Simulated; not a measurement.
# Ag8S4, PBE: a self-consistent calculation at fixed positions

Program: an electronic-structure code (development build), plane waves with its own PAW datasets. The cell is a crystal's, with a point defect. It was generated, and needn't be a real material.

## Input

Lengths are in Å, energies in eV and positions fractional. Keys for the starting density, mixing and convergence are left out.

```yaml
crystal:
  lattice:
    - [7.085421, -0.035194, -0.021225]
    - [-0.021707, 4.174507, -0.050419]
    - [-0.023023, -0.088668, 7.116009]
  atoms:
    - { symbol: Ag, position: [0.054322, 0.254807, 0.402585] }
    - { symbol: Ag, position: [0.487282, 0.774072, 0.886248] }
    - { symbol: Ag, position: [0.535245, 0.299826, 0.610545] }
    - { symbol: Ag, position: [0.979384, 0.699898, 0.100135] }
    - { symbol: Ag, position: [0.118054, 0.384088, 0.825546] }
    - { symbol: Ag, position: [0.395276, 0.581857, 0.330541] }
    - { symbol: S, position: [0.615322, 0.110932, 0.213432] }
    - { symbol: Ag, position: [0.862169, 0.879976, 0.660514] }
    - { symbol: S, position: [0.196349, 0.130566, 0.174617] }
    - { symbol: S, position: [0.27026, 0.772166, 0.655476] }
    - { symbol: S, position: [0.711892, 0.342555, 0.885692] }
    - { symbol: Ag, position: [0.76866, 0.683809, 0.346152] }
kpoints:
  mp_grid: { grid: [3, 4, 3], shift: [0.0, 0.0, 0.5] }
magnetization:
  spin_polarized: false
scf:
  occupations: { method: fermi_dirac }
  lower_state_search: "off"
hamiltonian:
  pseudopotentials: { kind: paw }
  xc: pbe
basis:
  ecutwfc: 420
```

## Result

- Free energy: -64326.7175 eV per cell, -5360.5598 eV per atom (its zero depends on the PAW datasets)
- Energy extrapolated to zero smearing: -64326.6734 eV per cell
- Valence electrons: 176
- k-points at the start of the run: 19
- Spin: not polarised

Electrons near each atom are the smooth valence density's integral over a sphere (radii in Å: Ag 1.40, S 1.32). The spheres may overlap, only waves up to 11 Å⁻¹ are summed, and the values aren't ionic charges.

| Atom | Electrons |
|---|---|
| Ag 1 | 18.50 |
| Ag 2 | 18.24 |
| Ag 3 | 18.19 |
| Ag 4 | 18.30 |
| Ag 5 | 18.16 |
| Ag 6 | 18.16 |
| S 7 | 5.30 |
| Ag 8 | 18.08 |
| S 9 | 5.86 |
| S 10 | 5.50 |
| S 11 | 5.37 |
| Ag 12 | 18.48 |

Long-wave Fourier components of the smooth valence density, as its integral over the cell times exp(-iG·r), in electrons:

| h k l | d, Å | Re | Im |
|---|---|---|---|
| 0 0 1 | 7.114 | -15.6 | 1.00 |
| 1 0 0 | 7.085 | 7.72 | 5.47 |
| 1 0 -1 | 5.036 | 4.41 | -0.02 |
| 1 0 1 | 5.004 | 5.40 | -18.0 |
| 0 1 0 | 4.173 | -23.0 | 16.7 |
| 0 1 -1 | 3.639 | -10.3 | 6.72 |
| 1 -1 0 | 3.612 | 24.1 | 16.9 |
| 1 1 0 | 3.580 | -14.9 | 8.18 |
| 0 1 1 | 3.562 | 11.5 | 28.1 |
| 0 0 2 | 3.557 | -18.8 | 19.7 |
| 2 0 0 | 3.542 | 31.4 | 1.67 |
| 1 -1 1 | 3.244 | -32.4 | -9.32 |
| 1 1 -1 | 3.229 | -1.97 | -7.75 |
| 1 -1 -1 | 3.198 | -16.5 | 9.39 |

This state isn't known to be the ground state.
